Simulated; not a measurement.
# H8F4Na2Al2, a composed functional: a self-consistent calculation at fixed positions

Program: an electronic-structure code (development build), plane waves with its own PAW datasets. The cell is a stack of two films. It was generated, and needn't be a real material.

## Input

Lengths are in Å, energies in eV and positions fractional. Keys for the starting density, mixing and convergence are left out.

```yaml
crystal:
  lattice:
    - [4.789345, -0.003097, -0.101675]
    - [0.002529, -4.039353, -0.041738]
    - [-0.185958, 0.093473, 8.954606]
  atoms:
    - { symbol: H, position: [0.101627, 0.569599, 0.131949] }
    - { symbol: H, position: [0.889565, 0.084419, 0.432827] }
    - { symbol: F, position: [0.916289, 0.542151, 0.102212] }
    - { symbol: F, position: [0.69356, 0.057791, 0.372744] }
    - { symbol: F, position: [0.348104, 0.599921, 0.175666] }
    - { symbol: F, position: [0.112815, 0.067883, 0.459973] }
    - { symbol: Na, position: [0.651837, 0.068544, 0.154826] }
    - { symbol: Na, position: [0.373705, 0.602359, 0.419243] }
    - { symbol: Al, position: [0.621626, 0.006288, 0.862221] }
    - { symbol: Al, position: [0.127495, 0.504321, 0.866501] }
    - { symbol: H, position: [0.575236, 0.873399, 0.654243] }
    - { symbol: H, position: [0.28336, 0.819668, 0.895118] }
    - { symbol: H, position: [0.381694, 0.294567, 0.801975] }
    - { symbol: H, position: [0.078053, 0.623102, 0.652998] }
    - { symbol: H, position: [0.895268, 0.193114, 0.795351] }
    - { symbol: H, position: [0.802253, 0.70428, 0.885412] }
kpoints:
  mp_grid: { grid: [4, 5, 2], shift: [0.0, 0.5, 0.0] }
magnetization:
  spin_polarized: false
scf:
  occupations: { method: fermi_dirac }
  lower_state_search: "off"
hamiltonian:
  pseudopotentials: { kind: paw }
  xc: { exchange: r2scan, correlation: pbesol }
basis:
  ecutwfc: 500
```

## Result

- Free energy: -7441.3572 eV per cell, -465.0848 eV per atom (its zero depends on the PAW datasets)
- Energy extrapolated to zero smearing: -7441.3557 eV per cell
- Valence electrons: 60
- k-points at the start of the run: 22
- Spin: not polarised

Electrons near each atom are the smooth valence density's integral over a sphere (radii in Å: H 0.66, F 0.96, Na 1.40, Al 1.40). The spheres may overlap, only waves up to 11 Å⁻¹ are summed, and the values aren't ionic charges.

| Atom | Electrons |
|---|---|
| H 1 | 1.34 |
| H 2 | 1.12 |
| F 3 | 6.94 |
| F 4 | 6.89 |
| F 5 | 6.81 |
| F 6 | 6.84 |
| Na 7 | 8.52 |
| Na 8 | 8.28 |
| Al 9 | 2.44 |
| Al 10 | 2.41 |
| H 11 | 0.59 |
| H 12 | 0.79 |
| H 13 | 0.74 |
| H 14 | 0.57 |
| H 15 | 0.71 |
| H 16 | 0.80 |

Long-wave Fourier components of the smooth valence density, as its integral over the cell times exp(-iG·r), in electrons:

| h k l | d, Å | Re | Im |
|---|---|---|---|
| 0 0 1 | 8.947 | -1.84 | -20.6 |
| 1 0 0 | 4.786 | -4.23 | 0.44 |
| 0 0 2 | 4.474 | 2.66 | 1.20 |
| 1 0 -1 | 4.296 | -1.24 | 1.39 |
| 1 0 1 | 4.149 | 4.41 | 13.5 |
| 0 1 0 | 4.039 | 1.54 | 3.14 |
| 0 1 -1 | 3.710 | -9.37 | 1.86 |
| 0 1 1 | 3.653 | -7.10 | 2.13 |
| 1 0 -2 | 3.339 | 2.22 | -1.98 |
| 1 0 2 | 3.202 | 10.6 | -6.71 |
| 1 1 0 | 3.088 | 6.64 | 10.0 |
| 1 -1 0 | 3.086 | -8.85 | 15.9 |
| 0 1 -2 | 3.029 | -1.12 | -6.67 |
| 0 0 3 | 2.982 | -15.9 | -19.3 |

This state isn't known to be the ground state.
